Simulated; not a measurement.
# Ag2P2Eu2, PBE: a self-consistent calculation at fixed positions

Program: an electronic-structure code (development build), plane waves with its own PAW datasets. The cell is strained, with displaced atoms. It was generated, and needn't be a real material.

## Input

Lengths are in Å, energies in eV and positions fractional. Keys for the starting density, mixing and convergence are left out.

```yaml
crystal:
  lattice:
    - [2.103088, 3.860543, -0.068706]
    - [-2.222451, 3.929457, -0.039723]
    - [-0.053132, -0.114763, 8.014918]
  atoms:
    - { symbol: Ag, position: [0.372309, 0.344812, 0.778565] }
    - { symbol: Ag, position: [0.689889, 0.595414, 0.239054] }
    - { symbol: P, position: [0.353181, 0.314528, 0.265456] }
    - { symbol: P, position: [0.74858, 0.637645, 0.720025] }
    - { symbol: Eu, position: [0.001751, 0.011095, 0.993648] }
    - { symbol: Eu, position: [0.983969, 0.055543, 0.510174] }
kpoints:
  mp_grid: { grid: [5, 5, 3], shift: [0.0, 0.0, 0.5] }
magnetization:
  spin_polarized: false
scf:
  occupations: { method: fermi_dirac }
  lower_state_search: "off"
hamiltonian:
  pseudopotentials: { kind: paw }
  xc: pbe
basis:
  ecutwfc: 420
```

## Result

- Free energy: -34215.9803 eV per cell, -5702.6634 eV per atom (its zero depends on the PAW datasets)
- Energy extrapolated to zero smearing: -34215.0956 eV per cell
- Valence electrons: 82
- k-points at the start of the run: 38
- Spin: not polarised

Electrons near each atom are the smooth valence density's integral over a sphere (radii in Å: Ag 1.40, P 1.39, Eu 1.40). The spheres may overlap, only waves up to 11 Å⁻¹ are summed, and the values aren't ionic charges.

| Atom | Electrons |
|---|---|
| Ag 1 | 18.25 |
| Ag 2 | 18.23 |
| P 3 | 4.51 |
| P 4 | 4.56 |
| Eu 5 | 14.74 |
| Eu 6 | 14.74 |

Long-wave Fourier components of the smooth valence density, as its integral over the cell times exp(-iG·r), in electrons:

| h k l | d, Å | Re | Im |
|---|---|---|---|
| 0 0 1 | 8.012 | 3.18 | 1.29 |
| 0 0 2 | 4.006 | -10.5 | 2.12 |
| 1 1 0 | 3.892 | 13.2 | -3.17 |
| 0 1 0 | 3.831 | -0.71 | -9.14 |
| 1 0 0 | 3.730 | 5.75 | 4.65 |
| 1 1 -1 | 3.541 | 23.3 | 2.68 |
| 1 1 1 | 3.462 | -23.0 | 4.15 |
| 0 1 -1 | 3.459 | -16.5 | -2.95 |
| 0 1 1 | 3.454 | 14.2 | 5.55 |
| 1 0 -1 | 3.416 | -20.1 | -0.53 |
| 1 0 1 | 3.349 | 16.3 | -4.17 |
| 1 1 -2 | 2.832 | 31.3 | -2.10 |
| 0 1 -2 | 2.771 | 29.9 | 0.28 |
| 0 1 2 | 2.767 | 39.2 | -1.89 |

This state isn't known to be the ground state.
